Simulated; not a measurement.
# BaAs2O8Ho, r2SCAN +U: a self-consistent calculation at fixed positions

Program: an electronic-structure code (development build), plane waves with its own PAW datasets. The cell is a known structure type with other elements put in, at an estimated volume. It was generated, and needn't be a real material.

## Input

Lengths are in Å, energies in eV and positions fractional. Keys for the starting density, mixing and convergence are left out.

```yaml
crystal:
  lattice:
    - [5.380265, 0.0, 0.0]
    - [-2.690133, 4.659447, 0.0]
    - [0.0, 0.0, 8.064981]
  atoms:
    - { symbol: Ba, position: [0.0, 0.0, 0.0] }
    - { symbol: As, position: [0.3333, 0.6667, 0.732] }
    - { symbol: As, position: [0.6667, 0.3333, 0.268] }
    - { symbol: O, position: [0.3333, 0.6667, 0.9298] }
    - { symbol: O, position: [0.6667, 0.3333, 0.0702] }
    - { symbol: Ho, position: [0.0, 0.0, 0.5] }
    - { symbol: O, position: [0.1745, 0.349, 0.6655] }
    - { symbol: O, position: [0.651, 0.8255, 0.6655] }
    - { symbol: O, position: [0.1745, 0.8255, 0.6655] }
    - { symbol: O, position: [0.349, 0.1745, 0.3345] }
    - { symbol: O, position: [0.8255, 0.651, 0.3345] }
    - { symbol: O, position: [0.8255, 0.1745, 0.3345] }
kpoints:
  mp_grid: { grid: [4, 4, 3], shift: [0.0, 0.0, 0.5] }
magnetization:
  spin_polarized: false
scf:
  occupations: { method: gaussian, width: 0.0102 }
hamiltonian:
  pseudopotentials: { kind: paw }
  xc: r2scan
  hubbard:
    projectors: all-electron-ortho-atomic
    sites: [{ species: Ho, l: f, u_eff: 3.36 }]
basis:
  ecutwfc: 500
```

## Result

- Free energy: -31570.9000 eV per cell, -2630.9083 eV per atom (its zero depends on the PAW datasets)
- Energy extrapolated to zero smearing: -31570.8990 eV per cell
- Valence electrons: 109
- k-points at the start of the run: 26 (the crystal's symmetry wasn't imposed)
- Spin: not polarised

Electrons near each atom are the smooth valence density's integral over a sphere (radii in Å: Ba 1.40, As 1.40, O 0.95, Ho 1.40). The spheres may overlap, only waves up to 11 Å⁻¹ are summed, and the values aren't ionic charges.

| Atom | Electrons |
|---|---|
| Ba 1 | 7.23 |
| As 2 | 18.70 |
| As 3 | 18.70 |
| O 4 | 5.86 |
| O 5 | 5.86 |
| Ho 6 | 19.34 |
| O 7 | 5.99 |
| O 8 | 5.99 |
| O 9 | 5.99 |
| O 10 | 5.99 |
| O 11 | 5.99 |
| O 12 | 5.99 |

Eigenvalues of the Hubbard occupation matrices (for one spin):

- Ho 6 4f: 0.04 0.04 0.95 0.99 0.99 1.00 1.00

Long-wave Fourier components of the smooth valence density, as its integral over the cell times exp(-iG·r), in electrons:

| h k l | d, Å | Re | Im |
|---|---|---|---|
| 0 0 1 | 8.065 | -21.4 | 0.00 |
| 0 1 0 | 4.659 | 8.85 | 0.00 |
| 1 -1 0 | 4.659 | 8.82 | 0.00 |
| 1 0 0 | 4.659 | 8.85 | 0.00 |
| 0 1 1 | 4.035 | -48.1 | 0.00 |
| 0 1 -1 | 4.035 | 16.2 | 0.00 |
| 1 -1 1 | 4.035 | -48.1 | 0.00 |
| 1 -1 -1 | 4.035 | 16.2 | 0.00 |
| 1 0 1 | 4.035 | 16.2 | 0.00 |
| 1 0 -1 | 4.035 | -48.1 | 0.00 |
| 0 0 2 | 4.032 | -9.76 | 0.00 |
| 0 1 2 | 3.049 | 27.6 | 0.00 |
| 0 1 -2 | 3.049 | 16.9 | 0.00 |
| 1 -1 2 | 3.049 | 27.6 | 0.00 |

This state isn't known to be the ground state.
